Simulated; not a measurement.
# Ba2CaOsO6, a composed functional: a self-consistent calculation at fixed positions

Program: an electronic-structure code (development build), plane waves with its own PAW datasets. The cell is disordered. It was generated, and needn't be a real material.

## Input

Lengths are in Å, energies in eV and positions fractional. Keys for the starting density, mixing and convergence are left out.

```yaml
crystal:
  lattice:
    - [5.813288, -0.335226, 0.588565]
    - [-0.937795, 6.148373, 0.203426]
    - [-0.253926, -0.038064, 4.685026]
  atoms:
    - { symbol: Ba, position: [0.764072, 0.703647, 0.859389] }
    - { symbol: Ba, position: [0.994588, 0.364656, 0.360715] }
    - { symbol: Ca, position: [0.360082, 0.914426, 0.526073] }
    - { symbol: Os, position: [0.56013, 0.195403, 0.995692] }
    - { symbol: O, position: [0.215396, 0.798498, 0.011573] }
    - { symbol: O, position: [0.186458, 0.056285, 0.120772] }
    - { symbol: O, position: [0.438735, 0.577977, 0.282964] }
    - { symbol: O, position: [0.329169, 0.457399, 0.924138] }
    - { symbol: O, position: [0.360504, 0.292374, 0.638409] }
    - { symbol: O, position: [0.978186, 0.122069, 0.90014] }
kpoints:
  mp_grid: { grid: [3, 3, 4], shift: [0.0, 0.0, 0.0] }
magnetization:
  spin_polarized: false
scf:
  occupations: { method: fermi_dirac }
  lower_state_search: "off"
hamiltonian:
  pseudopotentials: { kind: paw }
  xc: { exchange: { b88: 0.42, rpbe: 0.58 }, correlation: lyp }
basis:
  ecutwfc: 420
```

## Result

- Free energy: -28545.1749 eV per cell, -2854.5175 eV per atom (its zero depends on the PAW datasets)
- Energy extrapolated to zero smearing: -28545.0574 eV per cell
- Valence electrons: 82
- k-points at the start of the run: 19
- Spin: not polarised

Electrons near each atom are the smooth valence density's integral over a sphere (radii in Å: Ba 1.40, Ca 1.40, Os 1.40, O 0.95). The spheres may overlap, only waves up to 11 Å⁻¹ are summed, and the values aren't ionic charges.

| Atom | Electrons |
|---|---|
| Ba 1 | 7.44 |
| Ba 2 | 7.43 |
| Ca 3 | 8.54 |
| Os 4 | 14.53 |
| O 5 | 5.47 |
| O 6 | 5.48 |
| O 7 | 5.47 |
| O 8 | 5.42 |
| O 9 | 5.48 |
| O 10 | 5.47 |

Long-wave Fourier components of the smooth valence density, as its integral over the cell times exp(-iG·r), in electrons:

| h k l | d, Å | Re | Im |
|---|---|---|---|
| 0 1 0 | 6.088 | 3.86 | -12.0 |
| 1 0 0 | 5.722 | -12.8 | -15.0 |
| 0 0 1 | 4.682 | 18.8 | 1.92 |
| 1 -1 0 | 4.675 | 0.37 | -6.06 |
| 1 1 0 | 3.799 | 4.15 | -0.42 |
| 0 1 1 | 3.792 | 5.63 | -3.44 |
| 1 0 1 | 3.725 | -5.01 | 2.03 |
| 0 1 -1 | 3.636 | 3.09 | -8.43 |
| 1 0 -1 | 3.530 | 2.53 | 4.71 |
| 1 -1 1 | 3.328 | 6.04 | -1.06 |
| 1 -1 -1 | 3.289 | 0.35 | -12.0 |
| 1 1 1 | 3.046 | 1.89 | 6.65 |
| 0 2 0 | 3.044 | -5.37 | -3.26 |
| 1 -2 0 | 2.949 | -7.27 | -9.48 |

This state isn't known to be the ground state.
